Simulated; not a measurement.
# Pt6Yb2, r2SCAN: a self-consistent calculation at fixed positions

Program: an electronic-structure code (development build), plane waves with its own PAW datasets. The cell is a crystal's, with a point defect. It was generated, and needn't be a real material.

## Input

Lengths are in Å, energies in eV and positions fractional. Keys for the starting density, mixing and convergence are left out.

```yaml
crystal:
  lattice:
    - [8.129754, -0.102986, 0.187454]
    - [-0.051493, 3.905486, 0.065129]
    - [0.093727, 0.065129, 4.41648]
  atoms:
    - { symbol: Pt, position: [0.000496, 0.012508, 0.965842] }
    - { symbol: Yb, position: [0.502353, 0.0383, 0.005663] }
    - { symbol: Pt, position: [0.007118, 0.51155, 0.489166] }
    - { symbol: Pt, position: [0.50545, 0.526991, 0.502694] }
    - { symbol: Pt, position: [0.253297, 0.006962, 0.527308] }
    - { symbol: Pt, position: [0.738503, 0.018276, 0.488709] }
    - { symbol: Pt, position: [0.260854, 0.477292, 0.024015] }
    - { symbol: Yb, position: [0.77474, 0.534818, 0.99272] }
kpoints:
  mp_grid: { grid: [3, 5, 4], shift: [0.0, 0.0, 0.5] }
magnetization:
  spin_polarized: false
scf:
  occupations: { method: fermi_dirac }
  lower_state_search: standard
hamiltonian:
  pseudopotentials: { kind: paw }
  xc: r2scan
basis:
  ecutwfc: 500
```

## Result

- Free energy: -102837.0027 eV per cell, -12854.6253 eV per atom (its zero depends on the PAW datasets)
- Energy extrapolated to zero smearing: -102836.7914 eV per cell
- Valence electrons: 156
- k-points at the start of the run: 30
- Spin: not polarised

Electrons near each atom are the smooth valence density's integral over a sphere (radii in Å: Pt 1.40, Yb 1.40). The spheres may overlap, only waves up to 11 Å⁻¹ are summed, and the values aren't ionic charges.

| Atom | Electrons |
|---|---|
| Pt 1 | 17.01 |
| Yb 2 | 22.33 |
| Pt 3 | 16.92 |
| Pt 4 | 17.08 |
| Pt 5 | 16.93 |
| Pt 6 | 17.08 |
| Pt 7 | 16.97 |
| Yb 8 | 22.36 |

Long-wave Fourier components of the smooth valence density, as the integral over the cell of the density times exp(-iG·r), in electrons:

| h k l | d, Å | Re | Im |
|---|---|---|---|
| 1 0 0 | 8.122 | -4.99 | 5.61 |
| 0 0 1 | 4.411 | 10.8 | 1.76 |
| 2 0 0 | 4.061 | 1.12 | 3.63 |
| 1 0 1 | 3.952 | -2.13 | 8.30 |
| 0 1 0 | 3.903 | 0.13 | -2.23 |
| 1 0 -1 | 3.805 | -2.83 | 2.99 |
| 1 -1 0 | 3.555 | -3.48 | -7.74 |
| 1 1 0 | 3.482 | -12.9 | -1.83 |
| 2 0 1 | 3.057 | 0.27 | 10.1 |
| 0 1 1 | 2.971 | -0.41 | 0.62 |
| 2 0 -1 | 2.923 | 0.81 | 7.82 |
| 0 1 -1 | 2.877 | 0.27 | -7.59 |
| 2 -1 0 | 2.853 | 10.7 | -3.80 |
| 1 1 1 | 2.799 | -6.35 | 2.60 |

This state isn't known to be the ground state.
